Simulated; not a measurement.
# Hg2Ba2Pb2, PBE: a self-consistent calculation at fixed positions

Program: an electronic-structure code (development build), plane waves with its own PAW datasets. The cell is a crystal's, with a point defect. It was generated, and needn't be a real material.

## Input

Lengths are in Å, energies in eV and positions fractional. Keys for the starting density, mixing and convergence are left out.

```yaml
crystal:
  lattice:
    - [4.862331, 0.022193, -0.049494]
    - [-2.411946, 4.27661, 0.041853]
    - [-0.100226, 0.039998, 10.560141]
  atoms:
    - { symbol: Hg, position: [0.381605, 0.685594, 0.759953] }
    - { symbol: Hg, position: [0.615321, 0.267004, 0.243789] }
    - { symbol: Ba, position: [0.319267, 0.633045, 0.239352] }
    - { symbol: Pb, position: [0.606747, 0.34347, 0.743945] }
    - { symbol: Pb, position: [0.093391, 0.060691, 0.98977] }
    - { symbol: Ba, position: [0.102405, 0.059465, 0.532404] }
kpoints:
  mp_grid: { grid: [4, 4, 2], shift: [0.0, 0.5, 0.0] }
magnetization:
  spin_polarized: false
scf:
  occupations: { method: fermi_dirac, width: 0.0344 }
  lower_state_search: "off"
hamiltonian:
  pseudopotentials: { kind: paw }
  xc: pbe
basis:
  ecutwfc: 420
```

## Result

- Free energy: -63336.8180 eV per cell, -10556.1363 eV per atom (its zero depends on the PAW datasets)
- Energy extrapolated to zero smearing: -63336.8081 eV per cell
- Valence electrons: 88
- k-points at the start of the run: 16
- Spin: not polarised

Electrons near each atom are the smooth valence density's integral over a sphere (radii in Å: Hg 1.40, Ba 1.40, Pb 1.40). The spheres may overlap, only waves up to 11 Å⁻¹ are summed, and the values aren't ionic charges.

| Atom | Electrons |
|---|---|
| Hg 1 | 18.75 |
| Hg 2 | 18.78 |
| Ba 3 | 7.54 |
| Pb 4 | 12.25 |
| Pb 5 | 11.88 |
| Ba 6 | 7.37 |

Long-wave Fourier components of the smooth valence density, as the integral over the cell of the density times exp(-iG·r), in electrons:

| h k l | d, Å | Re | Im |
|---|---|---|---|
| 0 0 1 | 10.558 | 6.46 | 6.84 |
| 0 0 2 | 5.279 | -34.5 | -2.22 |
| 0 1 0 | 4.287 | -2.72 | -11.3 |
| 1 0 0 | 4.246 | -20.6 | -7.71 |
| 1 -1 0 | 4.213 | -2.28 | -6.45 |
| 0 1 1 | 3.983 | -12.9 | -5.52 |
| 0 1 -1 | 3.962 | 20.2 | 3.86 |
| 1 0 -1 | 3.958 | -7.69 | 0.69 |
| 1 -1 -1 | 3.941 | 15.6 | -5.94 |
| 1 0 1 | 3.921 | 13.5 | -6.78 |
| 1 -1 1 | 3.885 | -8.22 | 6.87 |
| 0 0 3 | 3.519 | 0.90 | 0.16 |
| 0 1 2 | 3.341 | 22.1 | 0.22 |
| 1 0 -2 | 3.330 | 36.6 | -7.86 |

This state isn't known to be the ground state.
